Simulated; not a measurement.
# Se4Y4F4, PBE: a self-consistent calculation at fixed positions

Program: an electronic-structure code (development build), plane waves with its own PAW datasets. The cell is strained, with displaced atoms. It was generated, and needn't be a real material.

## Input

Lengths are in Å, energies in eV and positions fractional. Keys for the starting density, mixing and convergence are left out.

```yaml
crystal:
  lattice:
    - [9.876982, -0.017667, 0.022785]
    - [-0.011254, 6.327481, -0.004708]
    - [0.009379, -0.003042, 4.068467]
  atoms:
    - { symbol: Se, position: [0.407936, 0.222781, 0.237291] }
    - { symbol: Se, position: [0.580521, 0.755074, 0.769462] }
    - { symbol: Se, position: [0.918794, 0.287862, 0.241697] }
    - { symbol: Se, position: [0.067653, 0.740889, 0.741946] }
    - { symbol: "Y", position: [0.168484, 0.050197, 0.2269] }
    - { symbol: "Y", position: [0.840013, 0.972961, 0.757141] }
    - { symbol: "Y", position: [0.67528, 0.46, 0.224705] }
    - { symbol: "Y", position: [0.33366, 0.520581, 0.754501] }
    - { symbol: F, position: [0.47023, 0.100728, 0.766312] }
    - { symbol: F, position: [0.523428, 0.897472, 0.232254] }
    - { symbol: F, position: [0.963788, 0.411907, 0.745644] }
    - { symbol: F, position: [0.02854, 0.587753, 0.231364] }
kpoints:
  mp_grid: { grid: [2, 3, 5], shift: [0.0, 0.5, 0.0] }
magnetization:
  spin_polarized: false
scf:
  occupations: { method: fermi_dirac }
  lower_state_search: "off"
hamiltonian:
  pseudopotentials: { kind: paw }
  xc: pbe
basis:
  ecutwfc: 420
```

## Result

- Free energy: -40505.8844 eV per cell, -3375.4904 eV per atom (its zero depends on the PAW datasets)
- Energy extrapolated to zero smearing: -40505.8299 eV per cell
- Valence electrons: 136
- k-points at the start of the run: 16
- Spin: not polarised

Electrons near each atom are the smooth valence density's integral over a sphere (radii in Å: Se 1.40, Y 1.40, F 0.96). The spheres may overlap, only waves up to 11 Å⁻¹ are summed, and the values aren't ionic charges.

| Atom | Electrons |
|---|---|
| Se 1 | 15.16 |
| Se 2 | 15.07 |
| Se 3 | 15.17 |
| Se 4 | 15.07 |
| Y 5 | 8.86 |
| Y 6 | 8.84 |
| Y 7 | 8.84 |
| Y 8 | 8.79 |
| F 9 | 6.67 |
| F 10 | 6.67 |
| F 11 | 6.69 |
| F 12 | 6.70 |

Long-wave Fourier components of the smooth valence density, as its integral over the cell times exp(-iG·r), in electrons:

| h k l | d, Å | Re | Im |
|---|---|---|---|
| 1 0 0 | 9.877 | 1.73 | 0.28 |
| 0 1 0 | 6.327 | -2.09 | -1.72 |
| 1 -1 0 | 5.337 | -8.62 | -2.88 |
| 1 1 0 | 5.319 | -13.7 | -2.87 |
| 2 0 0 | 4.938 | 37.1 | 4.23 |
| 0 0 1 | 4.068 | 7.02 | 0.12 |
| 2 -1 0 | 3.900 | -42.4 | -5.62 |
| 2 1 0 | 3.886 | 42.1 | 4.77 |
| 1 0 1 | 3.768 | -4.57 | 0.83 |
| 1 0 -1 | 3.756 | -1.03 | 0.73 |
| 0 1 -1 | 3.424 | 39.4 | -1.19 |
| 0 1 1 | 3.420 | -38.1 | -0.10 |
| 3 0 0 | 3.292 | 4.43 | 0.63 |
| 1 -1 1 | 3.241 | -15.6 | 3.79 |

This state isn't known to be the ground state.
